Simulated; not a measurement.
# Cl6Rb2Se, r2SCAN: a self-consistent calculation at fixed positions

Program: an electronic-structure code (development build), plane waves with its own PAW datasets. The cell is a crystal's, with a point defect. It was generated, and needn't be a real material.

## Input

Lengths are in Å, energies in eV and positions fractional. Keys for the starting density, mixing and convergence are left out.

```yaml
crystal:
  lattice:
    - [0.050094, 5.1487, 4.737336]
    - [5.043307, 0.024228, 4.763202]
    - [5.095607, 5.226866, -0.028072]
  atoms:
    - { symbol: Cl, position: [0.977511, 0.017679, 0.028694] }
    - { symbol: Rb, position: [0.250336, 0.232619, 0.269862] }
    - { symbol: Rb, position: [0.724321, 0.741309, 0.795618] }
    - { symbol: Cl, position: [0.763472, 0.241358, 0.252398] }
    - { symbol: Cl, position: [0.228513, 0.746007, 0.234134] }
    - { symbol: Se, position: [0.258014, 0.777172, 0.738939] }
    - { symbol: Cl, position: [0.774479, 0.224412, 0.752594] }
    - { symbol: Cl, position: [0.255288, 0.227114, 0.783003] }
    - { symbol: Cl, position: [0.803579, 0.728087, 0.264819] }
kpoints:
  mp_grid: { grid: [3, 3, 3], shift: [0.0, 0.5, 0.0] }
magnetization:
  spin_polarized: false
scf:
  occupations: { method: fermi_dirac }
  lower_state_search: "off"
hamiltonian:
  pseudopotentials: { kind: paw }
  xc: r2scan
basis:
  ecutwfc: 500
```

## Result

- Free energy: -18539.8094 eV per cell, -2059.9788 eV per atom (its zero depends on the PAW datasets)
- Energy extrapolated to zero smearing: -18539.7016 eV per cell
- Valence electrons: 76
- k-points at the start of the run: 14
- Spin: not polarised

Electrons near each atom are the smooth valence density's integral over a sphere (radii in Å: Cl 1.28, Rb 1.40, Se 1.40). The spheres may overlap, only waves up to 11 Å⁻¹ are summed, and the values aren't ionic charges.

| Atom | Electrons |
|---|---|
| Cl 1 | 6.15 |
| Rb 2 | 7.46 |
| Rb 3 | 7.46 |
| Cl 4 | 6.18 |
| Cl 5 | 6.15 |
| Se 6 | 14.69 |
| Cl 7 | 6.11 |
| Cl 8 | 6.12 |
| Cl 9 | 6.14 |

Long-wave Fourier components of the smooth valence density, as the integral over the cell of the density times exp(-iG·r), in electrons:

| h k l | d, Å | Re | Im |
|---|---|---|---|
| 0 0 1 | 5.816 | 6.85 | 7.12 |
| 1 1 1 | 5.771 | 9.66 | 7.38 |
| 0 1 0 | 5.740 | 9.44 | 7.66 |
| 1 0 0 | 5.700 | 7.51 | -8.06 |
| 1 0 1 | 5.175 | 10.9 | -2.81 |
| 0 1 1 | 5.044 | -5.24 | 2.70 |
| 1 1 0 | 4.764 | 11.2 | -3.64 |
| 1 1 2 | 3.648 | -3.13 | -6.90 |
| 1 -1 0 | 3.576 | -2.75 | -1.70 |
| 0 1 -1 | 3.524 | 12.6 | -2.29 |
| 2 1 1 | 3.486 | 13.8 | -0.51 |
| 1 0 -1 | 3.464 | -2.82 | 5.46 |
| 1 2 1 | 3.463 | -2.03 | 5.34 |
| 1 0 2 | 3.115 | -0.81 | 6.79 |

This state isn't known to be the ground state.
